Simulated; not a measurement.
# HgSc, a composed functional: a self-consistent calculation at fixed positions

Program: an electronic-structure code (development build), plane waves with its own PAW datasets. The cell is a known structure type with other elements put in, then strained and with its atoms displaced. It was generated, and needn't be a real material.

## Input

Lengths are in Å, energies in eV and positions fractional. Keys for the starting density, mixing and convergence are left out.

```yaml
crystal:
  lattice:
    - [3.594758, -0.008697, -0.048751]
    - [-0.008697, 3.505561, -0.008292]
    - [-0.048751, -0.008292, 3.567169]
  atoms:
    - { symbol: Hg, position: [0.968766, 0.977306, 0.89012] }
    - { symbol: Sc, position: [0.493909, 0.597894, 0.534809] }
kpoints:
  mp_grid: { grid: [5, 5, 5], shift: [0.5, 0.5, 0.5] }
magnetization:
  spin_polarized: false
scf:
  occupations: { method: fermi_dirac }
  lower_state_search: "off"
hamiltonian:
  pseudopotentials: { kind: paw }
  xc: { exchange: { b88: 0.59, slater: 0.41 }, correlation: pbe }
basis:
  ecutwfc: 420
```

## Result

- Free energy: -15791.1362 eV per cell, -7895.5681 eV per atom (its zero depends on the PAW datasets)
- Energy extrapolated to zero smearing: -15791.1100 eV per cell
- Valence electrons: 31
- k-points at the start of the run: 63
- Spin: not polarised

Electrons near each atom are the smooth valence density's integral over a sphere (radii in Å: Hg 1.40, Sc 1.40). The spheres may overlap, only waves up to 11 Å⁻¹ are summed, and the values aren't ionic charges.

| Atom | Electrons |
|---|---|
| Hg 1 | 18.78 |
| Sc 2 | 9.59 |

Long-wave Fourier components of the smooth valence density, as its integral over the cell times exp(-iG·r), in electrons:

| h k l | d, Å | Re | Im |
|---|---|---|---|
| 1 0 0 | 3.594 | 6.76 | 2.52 |
| 0 0 1 | 3.566 | 3.93 | 10.7 |
| 0 1 0 | 3.506 | 8.12 | 6.13 |
| 1 0 -1 | 2.567 | 14.6 | -3.69 |
| 1 -1 0 | 2.516 | 14.7 | 3.79 |
| 0 1 -1 | 2.506 | 13.8 | -7.48 |
| 1 1 0 | 2.503 | 14.2 | 0.59 |
| 1 0 1 | 2.498 | 11.7 | 7.09 |
| 0 1 1 | 2.494 | 10.4 | 3.81 |
| 1 -1 -1 | 2.071 | 3.68 | -8.14 |
| 1 1 -1 | 2.071 | 3.54 | -1.26 |
| 1 -1 1 | 2.041 | 1.96 | 3.57 |
| 1 1 1 | 2.028 | 1.04 | 9.70 |
| 2 0 0 | 1.797 | 9.35 | 2.72 |

This state isn't known to be the ground state.
